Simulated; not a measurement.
# Mg2Si8Os6, r2SCAN: a self-consistent calculation at fixed positions

Program: an electronic-structure code (development build), plane waves with its own PAW datasets. The cell is a known structure type with other elements put in, at an estimated volume. It was generated, and needn't be a real material.

## Input

Lengths are in Å, energies in eV and positions fractional. Keys for the starting density, mixing and convergence are left out.

```yaml
crystal:
  lattice:
    - [3.291869, 0.0, 0.0]
    - [1.645935, -6.701159, 0.0]
    - [0.0, 0.0, -11.027897]
  atoms:
    - { symbol: Mg, position: [0.5, 0.0, 0.0] }
    - { symbol: Mg, position: [0.5, 0.0, 0.5] }
    - { symbol: Si, position: [0.156, 0.688, 0.891] }
    - { symbol: Si, position: [0.844, 0.312, 0.391] }
    - { symbol: Si, position: [0.844, 0.312, 0.109] }
    - { symbol: Si, position: [0.156, 0.688, 0.609] }
    - { symbol: Si, position: [0.377, 0.246, 0.75] }
    - { symbol: Si, position: [0.623, 0.754, 0.25] }
    - { symbol: Os, position: [0.0149, 0.9702, 0.75] }
    - { symbol: Os, position: [0.9851, 0.0298, 0.25] }
    - { symbol: Si, position: [0.655, 0.69, 0.75] }
    - { symbol: Si, position: [0.345, 0.31, 0.25] }
    - { symbol: Os, position: [0.2002, 0.5996, 0.3927] }
    - { symbol: Os, position: [0.7998, 0.4004, 0.8927] }
    - { symbol: Os, position: [0.7998, 0.4004, 0.6073] }
    - { symbol: Os, position: [0.2002, 0.5996, 0.1073] }
kpoints:
  mp_grid: { grid: [6, 3, 2], shift: [0.5, 0.5, 0.0] }
magnetization:
  spin_polarized: false
scf:
  occupations: { method: gaussian, width: 0.1959 }
  lower_state_search: "off"
hamiltonian:
  pseudopotentials: { kind: paw }
  xc: r2scan
basis:
  ecutwfc: 500
```

## Result

- Free energy: -77350.3807 eV per cell, -4834.3988 eV per atom (its zero depends on the PAW datasets)
- Energy extrapolated to zero smearing: -77350.2921 eV per cell
- Valence electrons: 148
- k-points at the start of the run: 18
- Spin: not polarised

Electrons near each atom are the smooth valence density's integral over a sphere (radii in Å: Mg 1.40, Si 1.40, Os 1.40). The spheres may overlap, only waves up to 11 Å⁻¹ are summed, and the values aren't ionic charges.

| Atom | Electrons |
|---|---|
| Mg 1 | 8.75 |
| Mg 2 | 8.75 |
| Si 3 | 4.09 |
| Si 4 | 4.09 |
| Si 5 | 4.09 |
| Si 6 | 4.09 |
| Si 7 | 3.90 |
| Si 8 | 3.90 |
| Os 9 | 15.11 |
| Os 10 | 15.11 |
| Si 11 | 4.46 |
| Si 12 | 4.46 |
| Os 13 | 15.00 |
| Os 14 | 15.00 |
| Os 15 | 15.00 |
| Os 16 | 15.00 |

Long-wave Fourier components of the smooth valence density, as its integral over the cell times exp(-iG·r), in electrons:

| h k l | d, Å | Re | Im |
|---|---|---|---|
| 0 1 0 | 6.701 | -6.84 | 0.00 |
| 0 1 1 | 5.727 | 8.61 | 0.00 |
| 0 1 -1 | 5.727 | -8.61 | 0.00 |
| 0 0 2 | 5.514 | -6.40 | 0.00 |
| 0 1 2 | 4.258 | -15.1 | 0.00 |
| 0 1 -2 | 4.258 | -15.1 | 0.00 |
| 0 2 0 | 3.351 | 37.4 | 0.00 |
| 0 1 3 | 3.223 | 20.0 | 0.00 |
| 0 1 -3 | 3.223 | -20.0 | 0.00 |
| 0 2 1 | 3.206 | -26.1 | 0.00 |
| 0 2 -1 | 3.206 | 26.1 | 0.00 |
| 1 0 0 | 3.197 | 16.6 | 0.00 |
| 1 1 0 | 3.197 | 16.6 | 0.00 |
| 1 0 1 | 3.070 | -18.3 | 0.00 |

This state isn't known to be the ground state.
